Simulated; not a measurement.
# Se2As2, PBE: a self-consistent calculation at fixed positions

Program: an electronic-structure code (development build), plane waves with its own PAW datasets. The cell is a known structure type with other elements put in, at an estimated volume. It was generated, and needn't be a real material.

## Input

Lengths are in Å, energies in eV and positions fractional. Keys for the starting density, mixing and convergence are left out.

```yaml
crystal:
  lattice:
    - [2.086403, 3.61375, 0.0]
    - [-2.086403, 3.61375, 0.0]
    - [0.0, 0.0, 5.459082]
  atoms:
    - { symbol: Se, position: [0.3333, 0.3334, 0.25] }
    - { symbol: Se, position: [0.6666, 0.6667, 0.75] }
    - { symbol: As, position: [0.0, 0.0, 0.0] }
    - { symbol: As, position: [0.0, 0.0, 0.5] }
kpoints:
  mp_grid: { grid: [5, 5, 4], shift: [0.0, 0.0, 0.0] }
magnetization:
  spin_polarized: false
scf:
  occupations: { method: fermi_dirac, width: 0.137 }
  lower_state_search: "off"
hamiltonian:
  pseudopotentials: { kind: paw }
  xc: pbe
basis:
  ecutwfc: 420
```

## Result

- Free energy: -20649.0978 eV per cell, -5162.2745 eV per atom (its zero depends on the PAW datasets)
- Energy extrapolated to zero smearing: -20649.0308 eV per cell
- Valence electrons: 62
- k-points at the start of the run: 27
- Spin: not polarised

Electrons near each atom are the smooth valence density's integral over a sphere (radii in Å: Se 1.40, As 1.40). The spheres may overlap, only waves up to 11 Å⁻¹ are summed, and the values aren't ionic charges.

| Atom | Electrons |
|---|---|
| Se 1 | 14.94 |
| Se 2 | 14.94 |
| As 3 | 13.89 |
| As 4 | 13.89 |

Long-wave Fourier components of the smooth valence density, as its integral over the cell times exp(-iG·r), in electrons:

| h k l | d, Å | Re | Im |
|---|---|---|---|
| 0 1 0 | 3.614 | 10.1 | 0.00 |
| 1 0 0 | 3.614 | 10.1 | 0.00 |
| 1 1 0 | 3.614 | 10.2 | 0.00 |
| 0 1 1 | 3.013 | -18.8 | 0.01 |
| 0 1 -1 | 3.013 | 18.8 | -0.01 |
| 1 0 1 | 3.013 | -18.8 | -0.01 |
| 1 0 -1 | 3.013 | 18.8 | 0.01 |
| 1 1 1 | 3.013 | 18.8 | 0.00 |
| 1 1 -1 | 3.013 | -18.8 | 0.00 |
| 0 0 2 | 2.729 | -1.62 | 0.00 |
| 0 1 2 | 2.178 | 23.9 | 0.00 |
| 0 1 -2 | 2.178 | 23.9 | 0.00 |
| 1 0 2 | 2.178 | 23.9 | 0.00 |
| 1 0 -2 | 2.178 | 23.9 | 0.00 |

This state isn't known to be the ground state.
